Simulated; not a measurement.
# TlBr, RPBE: a self-consistent calculation at fixed positions

Program: an electronic-structure code (development build), plane waves with its own PAW datasets. The cell is strained, with displaced atoms. It was generated, and needn't be a real material.

## Input

Lengths are in Å, energies in eV and positions fractional. Keys for the starting density, mixing and convergence are left out.

```yaml
crystal:
  lattice:
    - [4.079397, -0.000378, -0.005153]
    - [-0.000378, 4.088495, -0.007067]
    - [-0.005153, -0.007067, 4.082391]
  atoms:
    - { symbol: Tl, position: [0.022665, 0.960861, 0.03013] }
    - { symbol: Br, position: [0.519341, 0.534705, 0.438936] }
kpoints:
  mp_grid: { grid: [5, 5, 5], shift: [0.5, 0.0, 0.0] }
magnetization:
  spin_polarized: false
scf:
  occupations: { method: fermi_dirac, width: 0.1444 }
  lower_state_search: "off"
hamiltonian:
  pseudopotentials: { kind: paw }
  xc: rpbe
basis:
  ecutwfc: 420
```

## Result

- Free energy: -14250.3036 eV per cell, -7125.1518 eV per atom (its zero depends on the PAW datasets)
- Energy extrapolated to zero smearing: -14250.3036 eV per cell
- Valence electrons: 20
- k-points at the start of the run: 63
- Spin: not polarised

Electrons near each atom are the smooth valence density's integral over a sphere (radii in Å: Tl 1.40, Br 1.40). The spheres may overlap, only waves up to 11 Å⁻¹ are summed, and the values aren't ionic charges.

| Atom | Electrons |
|---|---|
| Tl 1 | 11.13 |
| Br 2 | 6.06 |

Long-wave Fourier components of the smooth valence density, as its integral over the cell times exp(-iG·r), in electrons:

| h k l | d, Å | Re | Im |
|---|---|---|---|
| 0 1 0 | 4.088 | 4.33 | 3.13 |
| 0 0 1 | 4.082 | 4.66 | -3.33 |
| 1 0 0 | 4.079 | 4.42 | -0.73 |
| 0 1 -1 | 2.894 | 8.26 | 1.25 |
| 1 0 -1 | 2.889 | 8.98 | -1.00 |
| 1 -1 0 | 2.888 | 8.82 | -2.24 |
| 1 1 0 | 2.888 | 9.13 | -0.22 |
| 0 1 1 | 2.884 | 9.27 | 0.82 |
| 1 0 1 | 2.882 | 8.85 | -1.45 |
| 1 1 -1 | 2.362 | 3.80 | 2.47 |
| 1 -1 1 | 2.358 | 2.98 | -3.49 |
| 1 -1 -1 | 2.357 | 3.60 | -0.59 |
| 1 1 1 | 2.353 | 3.61 | -0.50 |
| 0 2 0 | 2.044 | 4.28 | 1.53 |

This state isn't known to be the ground state.
